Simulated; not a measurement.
# Li4Se2, PBEsol: a self-consistent calculation at fixed positions

Program: an electronic-structure code (development build), plane waves with its own PAW datasets. The cell is a known structure type with other elements put in, at an estimated volume, with no exact symmetry. It was generated, and needn't be a real material.

## Input

Lengths are in Å, energies in eV and positions fractional. Keys for the starting density, mixing and convergence are left out.

```yaml
crystal:
  lattice:
    - [-5.76693355, 2.93608985, 2.85550393]
    - [2.88571944, 0.01432276, 2.8456865]
    - [2.85418505, 2.83166825, 0.04585814]
  atoms:
    - { symbol: Li, position: [0.131509, 0.332353, 0.437087] }
    - { symbol: Li, position: [0.639291, 0.956548, 0.870403] }
    - { symbol: Li, position: [0.374455, 0.089858, 0.156137] }
    - { symbol: Li, position: [0.85053, 0.572376, 0.698999] }
    - { symbol: Se, position: [0.013726, 0.031837, 0.97578] }
    - { symbol: Se, position: [0.495234, 0.427792, 0.559768] }
kpoints:
  mp_grid: { grid: [3, 5, 5], shift: [0.5, 0.0, 0.0] }
magnetization:
  spin_polarized: false
scf:
  occupations: { method: methfessel_paxton, width: 0.0366 }
  lower_state_search: "off"
hamiltonian:
  pseudopotentials: { kind: paw }
  xc: pbesol
basis:
  ecutwfc: 420
```

## Result

- Free energy: -11666.7614 eV per cell, -1944.4602 eV per atom (its zero depends on the PAW datasets)
- Energy extrapolated to zero smearing: -11666.7614 eV per cell
- Valence electrons: 44
- k-points at the start of the run: 38
- Spin: not polarised

Electrons near each atom are the smooth valence density's integral over a sphere (radii in Å: Li 1.40, Se 1.40). The spheres may overlap, only waves up to 11 Å⁻¹ are summed, and the values aren't ionic charges.

| Atom | Electrons |
|---|---|
| Li 1 | 3.24 |
| Li 2 | 3.29 |
| Li 3 | 3.11 |
| Li 4 | 3.04 |
| Se 5 | 15.24 |
| Se 6 | 15.28 |

Long-wave Fourier components of the smooth valence density, as its integral over the cell times exp(-iG·r), in electrons:

| h k l | d, Å | Re | Im |
|---|---|---|---|
| 1 0 0 | 6.672 | -0.23 | -1.39 |
| 1 -1 -1 | 3.462 | -0.90 | -0.04 |
| 0 1 0 | 3.413 | 1.78 | -9.02 |
| 0 0 1 | 3.401 | 0.69 | 7.12 |
| 2 0 0 | 3.336 | 22.2 | -1.38 |
| 0 1 1 | 3.316 | 24.3 | 0.15 |
| 1 -1 0 | 3.292 | 21.2 | -3.68 |
| 1 0 -1 | 3.245 | 22.8 | 2.07 |
| 2 -1 -1 | 2.876 | 14.2 | -2.91 |
| 1 0 1 | 2.853 | 13.6 | -1.12 |
| 1 1 0 | 2.836 | 12.8 | 1.31 |
| 1 1 1 | 2.641 | -0.37 | -1.74 |
| 2 -1 0 | 2.639 | 1.89 | 3.54 |
| 2 0 -1 | 2.595 | 0.00 | -5.77 |

This state isn't known to be the ground state.
